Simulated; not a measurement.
# TiSb, r2SCAN: a self-consistent calculation at fixed positions

Program: an electronic-structure code (development build), plane waves with its own PAW datasets. The cell is a known structure type with other elements put in, at an estimated volume. It was generated, and needn't be a real material.

## Input

Lengths are in Å, energies in eV and positions fractional. Keys for the starting density, mixing and convergence are left out.

```yaml
crystal:
  lattice:
    - [0.0, 2.84487004, 2.84487004]
    - [2.84487004, 0.0, 2.84487004]
    - [2.84487004, 2.84487004, 0.0]
  atoms:
    - { symbol: Ti, position: [0.0, 0.0, 0.0], spin: 1.0 }
    - { symbol: Sb, position: [0.5, 0.5, 0.5] }
kpoints:
  mp_grid: { grid: [6, 6, 6], shift: [0.0, 0.0, 0.0] }
magnetization:
  spin_polarized: true
scf:
  occupations: { method: fermi_dirac, width: 0.0108 }
hamiltonian:
  pseudopotentials: { kind: paw }
  xc: r2scan
basis:
  ecutwfc: 500
```

## Result

- Free energy: -9004.2476 eV per cell, -4502.1238 eV per atom (its zero depends on the PAW datasets)
- Energy extrapolated to zero smearing: -9004.2472 eV per cell
- Valence electrons: 27
- k-points at the start of the run: 112 (the crystal's symmetry wasn't imposed)
- Spin: collinear
- Total spin moment of the cell: about 0.7 μB

Electrons near each atom are the smooth valence density's integral over a sphere (radii in Å: Ti 1.40, Sb 1.40). The spheres may overlap, only waves up to 11 Å⁻¹ are summed, and the values aren't ionic charges. The spin moments are the program's own, from other spheres that don't overlap.

| Atom | Electrons | Spin moment, μB |
|---|---|---|
| Ti 1 | 10.67 | 0.63 |
| Sb 2 | 13.34 | -0.05 |

Long-wave Fourier components of the smooth valence density, as the integral over the cell of the density times exp(-iG·r), in electrons:

| h k l | d, Å | Re | Im |
|---|---|---|---|
| 0 0 1 | 3.285 | -1.84 | 0.00 |
| 0 1 0 | 3.285 | -1.85 | 0.00 |
| 1 0 0 | 3.285 | -1.85 | 0.00 |
| 1 1 1 | 3.285 | -1.85 | 0.00 |
| 0 1 1 | 2.845 | 15.4 | 0.00 |
| 1 0 1 | 2.845 | 15.4 | 0.00 |
| 1 1 0 | 2.845 | 15.4 | 0.00 |
| 0 1 -1 | 2.012 | 10.7 | 0.00 |
| 1 0 -1 | 2.012 | 10.7 | 0.00 |
| 1 1 2 | 2.012 | 10.7 | 0.00 |
| 1 2 1 | 2.012 | 10.7 | 0.00 |
| 1 -1 0 | 2.012 | 10.7 | 0.00 |
| 2 1 1 | 2.012 | 10.7 | 0.00 |
| 1 1 -1 | 1.716 | -0.84 | 0.00 |

This state isn't known to be the ground state.
